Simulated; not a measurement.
# Pd4Se8, a composed functional +U: a self-consistent calculation at fixed positions

Program: an electronic-structure code (development build), plane waves with its own PAW datasets. The cell matches entry 1539273 of the Crystallography Open Database, at 1.000 times its volume per atom.

## Input

Lengths are in Å, energies in eV and positions fractional. Keys for the starting density, mixing and convergence are left out.

```yaml
crystal:
  lattice:
    - [5.72001111, 0.0, 0.0]
    - [0.0, 5.80001127, 0.0]
    - [0.0, 0.0, 7.6700149]
  atoms:
    - { symbol: Pd, position: [0.0, 0.0, 0.0] }
    - { symbol: Pd, position: [0.5, 0.0, 0.5] }
    - { symbol: Pd, position: [0.5, 0.5, 0.0] }
    - { symbol: Pd, position: [0.0, 0.5, 0.5] }
    - { symbol: Se, position: [0.39, 0.38, 0.41] }
    - { symbol: Se, position: [0.11, 0.62, 0.91] }
    - { symbol: Se, position: [0.89, 0.12, 0.59] }
    - { symbol: Se, position: [0.61, 0.88, 0.09] }
    - { symbol: Se, position: [0.61, 0.62, 0.59] }
    - { symbol: Se, position: [0.89, 0.38, 0.09] }
    - { symbol: Se, position: [0.11, 0.88, 0.41] }
    - { symbol: Se, position: [0.39, 0.12, 0.91] }
kpoints:
  mp_grid: { grid: [3, 3, 3], shift: [0.0, 0.0, 0.5] }
magnetization:
  spin_polarized: false
scf:
  occupations: { method: fermi_dirac }
  lower_state_search: "off"
hamiltonian:
  pseudopotentials: { kind: paw }
  xc: { exchange: { rpw86: 0.85, pbe: 0.15 }, correlation: lyp }
  hubbard:
    projectors: all-electron-ortho-atomic
    sites: [{ species: Pd, l: d, u_eff: 1.56 }]
basis:
  ecutwfc: 420
```

## Result

- Free energy: -72011.6884 eV per cell, -6000.9740 eV per atom (its zero depends on the PAW datasets)
- Energy extrapolated to zero smearing: -72011.6766 eV per cell
- Valence electrons: 200
- k-points at the start of the run: 8
- Spin: not polarised

Electrons near each atom are the smooth valence density's integral over a sphere (radii in Å: Pd 1.40, Se 1.40). The spheres may overlap, only waves up to 11 Å⁻¹ are summed, and the values aren't ionic charges.

| Atom | Electrons |
|---|---|
| Pd 1 | 17.57 |
| Pd 2 | 17.57 |
| Pd 3 | 17.57 |
| Pd 4 | 17.57 |
| Se 5 | 15.20 |
| Se 6 | 15.20 |
| Se 7 | 15.20 |
| Se 8 | 15.20 |
| Se 9 | 15.20 |
| Se 10 | 15.20 |
| Se 11 | 15.20 |
| Se 12 | 15.20 |

Eigenvalues of the Hubbard occupation matrices (for one spin):

- Pd 1 4d: 0.72 0.96 0.97 0.98 0.98
- Pd 2 4d: 0.72 0.96 0.97 0.98 0.98
- Pd 3 4d: 0.72 0.96 0.97 0.98 0.98
- Pd 4 4d: 0.72 0.96 0.97 0.98 0.98

Long-wave Fourier components of the smooth valence density, as its integral over the cell times exp(-iG·r), in electrons:

| h k l | d, Å | Re | Im |
|---|---|---|---|
| 0 0 2 | 3.835 | 96.5 | 0.00 |
| 1 1 1 | 3.597 | 7.29 | 0.00 |
| 1 1 -1 | 3.597 | 7.29 | 0.00 |
| 1 -1 1 | 3.597 | 7.29 | 0.00 |
| 1 -1 -1 | 3.597 | 7.29 | 0.00 |
| 1 0 2 | 3.185 | 51.6 | 0.00 |
| 1 0 -2 | 3.185 | -51.6 | 0.00 |
| 0 2 0 | 2.900 | 51.1 | 0.00 |
| 2 0 0 | 2.860 | 61.0 | 0.00 |
| 1 1 2 | 2.792 | -39.5 | 0.00 |
| 1 1 -2 | 2.792 | 39.5 | 0.00 |
| 1 -1 2 | 2.792 | 39.5 | 0.00 |
| 1 -1 -2 | 2.792 | -39.5 | 0.00 |
| 0 2 1 | 2.713 | 43.6 | 0.00 |

This state isn't known to be the ground state.
